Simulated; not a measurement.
# Yb2Ir4, PBE: a self-consistent calculation at fixed positions

Program: an electronic-structure code (development build), plane waves with its own PAW datasets. The cell is strained, with displaced atoms. It was generated, and needn't be a real material.

## Input

Lengths are in Å, energies in eV and positions fractional. Keys for the starting density, mixing and convergence are left out.

```yaml
crystal:
  lattice:
    - [-0.064644, 3.729255, 3.841881]
    - [3.497214, -0.027745, 3.804982]
    - [3.343333, 3.538474, 0.126137]
  atoms:
    - { symbol: Yb, position: [0.966218, 0.995878, 0.949018] }
    - { symbol: Yb, position: [0.289543, 0.303969, 0.193624] }
    - { symbol: Ir, position: [0.624198, 0.638326, 0.611289] }
    - { symbol: Ir, position: [0.154699, 0.615948, 0.625443] }
    - { symbol: Ir, position: [0.567027, 0.613066, 0.156256] }
    - { symbol: Ir, position: [0.61461, 0.119366, 0.607476] }
kpoints:
  mp_grid: { grid: [4, 4, 5], shift: [0.0, 0.5, 0.5] }
magnetization:
  spin_polarized: true
scf:
  occupations: { method: fermi_dirac }
hamiltonian:
  pseudopotentials: { kind: paw }
  xc: pbe
basis:
  ecutwfc: 420
```

## Result

- Free energy: -75330.7315 eV per cell, -12555.1219 eV per atom (its zero depends on the PAW datasets)
- Energy extrapolated to zero smearing: -75330.5814 eV per cell
- Valence electrons: 116
- k-points at the start of the run: 40
- Spin: collinear, with every site's spin moment under 0.01 μB

Electrons near each atom are the smooth valence density's integral over a sphere (radii in Å: Yb 1.40, Ir 1.40). The spheres may overlap, only waves up to 11 Å⁻¹ are summed, and the values aren't ionic charges.

| Atom | Electrons |
|---|---|
| Yb 1 | 22.45 |
| Yb 2 | 22.57 |
| Ir 3 | 16.58 |
| Ir 4 | 16.73 |
| Ir 5 | 16.84 |
| Ir 6 | 16.54 |

Long-wave Fourier components of the smooth valence density, as its integral over the cell times exp(-iG·r), in electrons:

| h k l | d, Å | Re | Im |
|---|---|---|---|
| 1 0 0 | 4.282 | -9.13 | -2.58 |
| 0 1 0 | 4.235 | -5.27 | 0.12 |
| 1 1 1 | 4.173 | 6.15 | 8.77 |
| 0 0 1 | 3.990 | 3.57 | 2.45 |
| 1 1 0 | 3.757 | 7.10 | 15.7 |
| 1 0 1 | 3.640 | 0.95 | 7.15 |
| 0 1 1 | 3.447 | -0.71 | 5.55 |
| 2 1 1 | 2.675 | 22.8 | 13.7 |
| 1 -1 0 | 2.584 | 29.2 | 9.08 |
| 1 2 1 | 2.574 | 24.5 | 0.70 |
| 0 1 -1 | 2.557 | 25.5 | -16.3 |
| 1 0 -1 | 2.506 | 27.6 | -13.7 |
| 1 1 2 | 2.428 | 22.5 | 12.9 |
| 2 2 1 | 2.272 | 6.96 | -13.5 |

This state isn't known to be the ground state.
